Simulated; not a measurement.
# CPb, a composed functional: a self-consistent calculation at fixed positions

Program: an electronic-structure code (development build), plane waves with its own PAW datasets. The system is an isolated atom, molecule or cluster in a periodic box.

## Input

Lengths are in Å, energies in eV and positions fractional. Keys for the starting density, mixing and convergence are left out.

```yaml
crystal:
  lattice:
    - [10.907669, 0.0, 0.0]
    - [0.0, 9.106087, 0.0]
    - [0.0, 0.0, 11.104458]
  atoms:
    - { symbol: C, position: [0.553572915, 0.50325052, 0.591440333], spin: 1.0 }
    - { symbol: Pb, position: [0.446427085, 0.49674948, 0.408559667], spin: 1.0 }
kpoints:
  mp_grid: { grid: [1, 1, 1], shift: [0.0, 0.0, 0.0] }
magnetization:
  spin_polarized: true
scf:
  occupations: { method: gaussian, width: 0.0469 }
hamiltonian:
  pseudopotentials: { kind: paw }
  xc: { exchange: { b88: 0.89, slater: 0.11 }, correlation: pbe }
basis:
  ecutwfc: 420
```

## Result

- Free energy: -12143.5636 eV per cell, -6071.7818 eV per atom (its zero depends on the PAW datasets)
- Energy extrapolated to zero smearing: -12143.5636 eV per cell
- Valence electrons: 18
- k-points at the start of the run: 1
- Spin: collinear
- Total spin moment of the cell: about 2.0 μB

Electrons near each atom are the smooth valence density's integral over a sphere (radii in Å: C 1.06, Pb 1.40). The spheres may overlap, only waves up to 11 Å⁻¹ are summed, and the values aren't ionic charges. The spin moments are the program's own, from other spheres that don't overlap.

| Atom | Electrons | Spin moment, μB |
|---|---|---|
| C 1 | 3.10 | 0.81 |
| Pb 2 | 11.93 | 0.08 |

Long-wave Fourier components of the smooth valence density, as its integral over the cell times exp(-iG·r), in electrons:

| h k l | d, Å | Re | Im |
|---|---|---|---|
| 0 0 1 | 11.104 | -14.2 | -4.81 |
| 1 0 0 | 10.908 | -16.1 | -2.93 |
| 0 1 0 | 9.106 | -16.7 | -0.18 |
| 1 0 1 | 7.782 | 9.72 | 6.59 |
| 1 0 -1 | 7.782 | 15.8 | -2.00 |
| 0 1 1 | 7.041 | 13.0 | 4.63 |
| 0 1 -1 | 7.041 | 13.4 | -4.35 |
| 1 1 0 | 6.990 | 14.8 | 2.90 |
| 1 -1 0 | 6.990 | 15.0 | 2.58 |
| 1 1 1 | 5.916 | -8.82 | -6.27 |
| 1 1 -1 | 5.916 | -14.8 | 1.71 |
| 1 -1 1 | 5.916 | -9.31 | -6.09 |
| 1 -1 -1 | 5.916 | -14.6 | 2.03 |
| 0 0 2 | 5.552 | 5.82 | 6.94 |

This state isn't known to be the ground state.
